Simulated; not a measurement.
# Cu2Sc2O4, r2SCAN: a self-consistent calculation at fixed positions

Program: an electronic-structure code (development build), plane waves with its own PAW datasets. The cell matches entry 4000166 of the Crystallography Open Database, at 0.969 times its volume per atom.

## Input

Lengths are in Å, energies in eV and positions fractional. Keys for the starting density, mixing and convergence are left out.

```yaml
crystal:
  lattice:
    - [3.20152782, 0.0, 0.0]
    - [-1.60076391, 2.77260601, 0.0]
    - [0.0, 0.0, 11.30236187]
  atoms:
    - { symbol: Cu, position: [0.3333, 0.6667, 0.25] }
    - { symbol: Cu, position: [0.6666, 0.3333, 0.75] }
    - { symbol: Sc, position: [0.0, 0.0, 0.0] }
    - { symbol: Sc, position: [0.0, 0.0, 0.5] }
    - { symbol: O, position: [0.3333, 0.6667, 0.08984] }
    - { symbol: O, position: [0.6666, 0.3333, 0.58984] }
    - { symbol: O, position: [0.3333, 0.6667, 0.41016] }
    - { symbol: O, position: [0.6667, 0.3334, 0.91016] }
kpoints:
  mp_grid: { grid: [6, 6, 2], shift: [0.0, 0.0, 0.0] }
magnetization:
  spin_polarized: true
scf:
  occupations: { method: fermi_dirac }
hamiltonian:
  pseudopotentials: { kind: paw }
  xc: r2scan
basis:
  ecutwfc: 500
```

## Result

- Free energy: -19828.3540 eV per cell, -2478.5442 eV per atom (its zero depends on the PAW datasets)
- Energy extrapolated to zero smearing: -19828.3540 eV per cell
- Valence electrons: 84
- k-points at the start of the run: 40
- Spin: collinear, with every site's spin moment under 0.01 μB

Electrons near each atom are the smooth valence density's integral over a sphere (radii in Å: Cu 1.40, Sc 1.40, O 0.95). The spheres may overlap, only waves up to 11 Å⁻¹ are summed, and the values aren't ionic charges.

| Atom | Electrons |
|---|---|
| Cu 1 | 19.13 |
| Cu 2 | 19.13 |
| Sc 3 | 9.99 |
| Sc 4 | 9.99 |
| O 5 | 5.83 |
| O 6 | 5.83 |
| O 7 | 5.83 |
| O 8 | 5.83 |

Long-wave Fourier components of the smooth valence density, as its integral over the cell times exp(-iG·r), in electrons:

| h k l | d, Å | Re | Im |
|---|---|---|---|
| 0 0 2 | 5.651 | -7.25 | 0.00 |
| 0 0 4 | 2.826 | 29.4 | 0.00 |
| 0 1 0 | 2.773 | -10.9 | 0.00 |
| 1 0 0 | 2.773 | -10.9 | -0.01 |
| 1 -1 0 | 2.773 | -10.9 | -0.01 |
| 0 1 1 | 2.693 | 31.7 | 0.00 |
| 0 1 -1 | 2.693 | -31.7 | 0.00 |
| 1 0 1 | 2.693 | -31.6 | -0.01 |
| 1 0 -1 | 2.693 | 31.7 | 0.01 |
| 1 -1 1 | 2.693 | 31.6 | 0.01 |
| 1 -1 -1 | 2.693 | -31.6 | -0.01 |
| 0 1 2 | 2.489 | 20.4 | 0.00 |
| 0 1 -2 | 2.489 | 20.4 | 0.00 |
| 1 0 2 | 2.489 | 20.4 | 0.01 |

This state isn't known to be the ground state.
